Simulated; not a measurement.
# N2SbU2, PBE +U: a self-consistent calculation at fixed positions

Program: an electronic-structure code (development build), plane waves with its own PAW datasets. The cell matches entry 2106248 of the Crystallography Open Database, at 1.005 times its volume per atom.

## Input

Lengths are in Å, energies in eV and positions fractional. Keys for the starting density, mixing and convergence are left out.

```yaml
crystal:
  lattice:
    - [0.0, 3.899694, 0.0]
    - [3.899694, 0.0, 0.0]
    - [1.949847, 1.949847, -6.178046]
  atoms:
    - { symbol: "N", position: [0.25, 0.75, 0.5] }
    - { symbol: "N", position: [0.75, 0.25, 0.5] }
    - { symbol: Sb, position: [0.0, 0.0, 0.0] }
    - { symbol: U, position: [0.344, 0.344, 0.312] }
    - { symbol: U, position: [0.656, 0.656, 0.688] }
kpoints:
  mp_grid: { grid: [5, 5, 3], shift: [0.5, 0.5, 0.5] }
magnetization:
  spin_polarized: false
scf:
  occupations: { method: fermi_dirac }
hamiltonian:
  pseudopotentials: { kind: paw }
  xc: pbe
  hubbard:
    projectors: atomic
    sites: [{ species: U, l: f, u: 7.41, j: 0.8 }]
basis:
  ecutwfc: 420
```

## Result

- Free energy: -35428.0364 eV per cell, -7085.6073 eV per atom (its zero depends on the PAW datasets)
- Energy extrapolated to zero smearing: -35427.9875 eV per cell
- Valence electrons: 53
- k-points at the start of the run: 38 (the crystal's symmetry wasn't imposed)
- Spin: not polarised

Electrons near each atom are the smooth valence density's integral over a sphere (radii in Å: N 1.02, Sb 1.40, U 1.40). The spheres may overlap, only waves up to 11 Å⁻¹ are summed, and the values aren't ionic charges.

| Atom | Electrons |
|---|---|
| N 1 | 5.07 |
| N 2 | 5.07 |
| Sb 3 | 13.22 |
| U 4 | 10.98 |
| U 5 | 10.98 |

Eigenvalues of the Hubbard occupation matrices (for one spin):

- U 4 5f: 0.03 0.03 0.07 0.08 0.09 0.14 0.95
- U 5 5f: 0.03 0.03 0.07 0.08 0.09 0.14 0.95

Long-wave Fourier components of the smooth valence density, as the integral over the cell of the density times exp(-iG·r), in electrons:

| h k l | d, Å | Re | Im |
|---|---|---|---|
| 0 0 1 | 6.178 | -4.55 | 0.00 |
| 0 1 0 | 3.719 | 2.35 | 0.01 |
| 0 1 1 | 3.719 | 2.35 | 0.01 |
| 1 0 0 | 3.719 | 2.34 | 0.00 |
| 1 0 1 | 3.719 | 2.34 | 0.00 |
| 0 0 2 | 3.089 | 8.29 | 0.00 |
| 0 1 2 | 2.832 | 18.0 | 0.02 |
| 0 1 -1 | 2.832 | 18.0 | 0.02 |
| 1 0 2 | 2.832 | 18.0 | 0.00 |
| 1 0 -1 | 2.832 | 18.0 | 0.00 |
| 1 1 1 | 2.757 | 11.0 | 0.05 |
| 1 -1 0 | 2.757 | 11.0 | -0.06 |
| 1 1 0 | 2.518 | 10.5 | -0.01 |
| 1 1 2 | 2.518 | 10.5 | -0.01 |

This state isn't known to be the ground state.
